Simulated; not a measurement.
# Se4Mo2H4S2, r2SCAN: a self-consistent calculation at fixed positions

Program: an electronic-structure code (development build), plane waves with its own PAW datasets. The cell is a stack of two films. It was generated, and needn't be a real material.

## Input

Lengths are in Å, energies in eV and positions fractional. Keys for the starting density, mixing and convergence are left out.

```yaml
crystal:
  lattice:
    - [3.766133, 0.059161, 0.051175]
    - [1.9343, 3.249132, 0.047202]
    - [0.26712, 0.130279, 19.688918]
  atoms:
    - { symbol: Se, position: [0.258943, 0.141957, 0.049534] }
    - { symbol: Se, position: [0.55535, 0.454331, 0.329938] }
    - { symbol: Se, position: [0.197932, 0.145071, 0.198051] }
    - { symbol: Se, position: [0.606727, 0.434031, 0.472608] }
    - { symbol: Mo, position: [0.242828, 0.081126, 0.40123] }
    - { symbol: Mo, position: [0.635282, 0.318429, 0.147944] }
    - { symbol: H, position: [0.93364, 0.507547, 0.698684] }
    - { symbol: H, position: [0.175691, 0.875677, 0.926019] }
    - { symbol: H, position: [0.258085, 0.789438, 0.601388] }
    - { symbol: H, position: [0.425649, 0.244933, 0.81012] }
    - { symbol: S, position: [0.498085, 0.275032, 0.662157] }
    - { symbol: S, position: [0.940587, 0.534187, 0.85984] }
kpoints:
  mp_grid: { grid: [6, 6, 1], shift: [0.5, 0.5, 0.5] }
magnetization:
  spin_polarized: false
scf:
  occupations: { method: fermi_dirac, width: 0.0888 }
  lower_state_search: "off"
hamiltonian:
  pseudopotentials: { kind: paw }
  xc: r2scan
basis:
  ecutwfc: 500
```

## Result

- Free energy: -33714.7979 eV per cell, -2809.5665 eV per atom (its zero depends on the PAW datasets)
- Energy extrapolated to zero smearing: -33714.7173 eV per cell
- Valence electrons: 108
- k-points at the start of the run: 18
- Spin: not polarised

Electrons near each atom are the smooth valence density's integral over a sphere (radii in Å: Se 1.40, Mo 1.40, H 0.66, S 1.32). The spheres may overlap, only waves up to 11 Å⁻¹ are summed, and the values aren't ionic charges.

| Atom | Electrons |
|---|---|
| Se 1 | 14.81 |
| Se 2 | 15.17 |
| Se 3 | 15.71 |
| Se 4 | 15.16 |
| Mo 5 | 12.62 |
| Mo 6 | 12.91 |
| H 7 | 0.43 |
| H 8 | 0.38 |
| H 9 | 0.42 |
| H 10 | 0.46 |
| S 11 | 4.90 |
| S 12 | 4.88 |

Long-wave Fourier components of the smooth valence density, as its integral over the cell times exp(-iG·r), in electrons:

| h k l | d, Å | Re | Im |
|---|---|---|---|
| 0 0 1 | 19.682 | -5.22 | -43.0 |
| 0 0 2 | 9.841 | 2.86 | 0.13 |
| 0 0 3 | 6.561 | -8.44 | -21.9 |
| 0 0 4 | 4.921 | -12.4 | 11.3 |
| 0 0 5 | 3.937 | 3.80 | -8.58 |
| 1 1 0 | 3.294 | 9.08 | -22.6 |
| 0 0 6 | 3.280 | 21.7 | -10.9 |
| 1 1 1 | 3.265 | -38.2 | -9.58 |
| 1 1 -1 | 3.233 | -4.54 | 9.04 |
| 0 1 0 | 3.218 | -6.75 | -39.0 |
| 1 0 0 | 3.205 | -21.5 | -13.4 |
| 0 1 1 | 3.182 | -5.67 | -6.62 |
| 1 0 1 | 3.172 | 5.08 | -0.67 |
| 0 1 -1 | 3.170 | 36.6 | -3.23 |

This state isn't known to be the ground state.
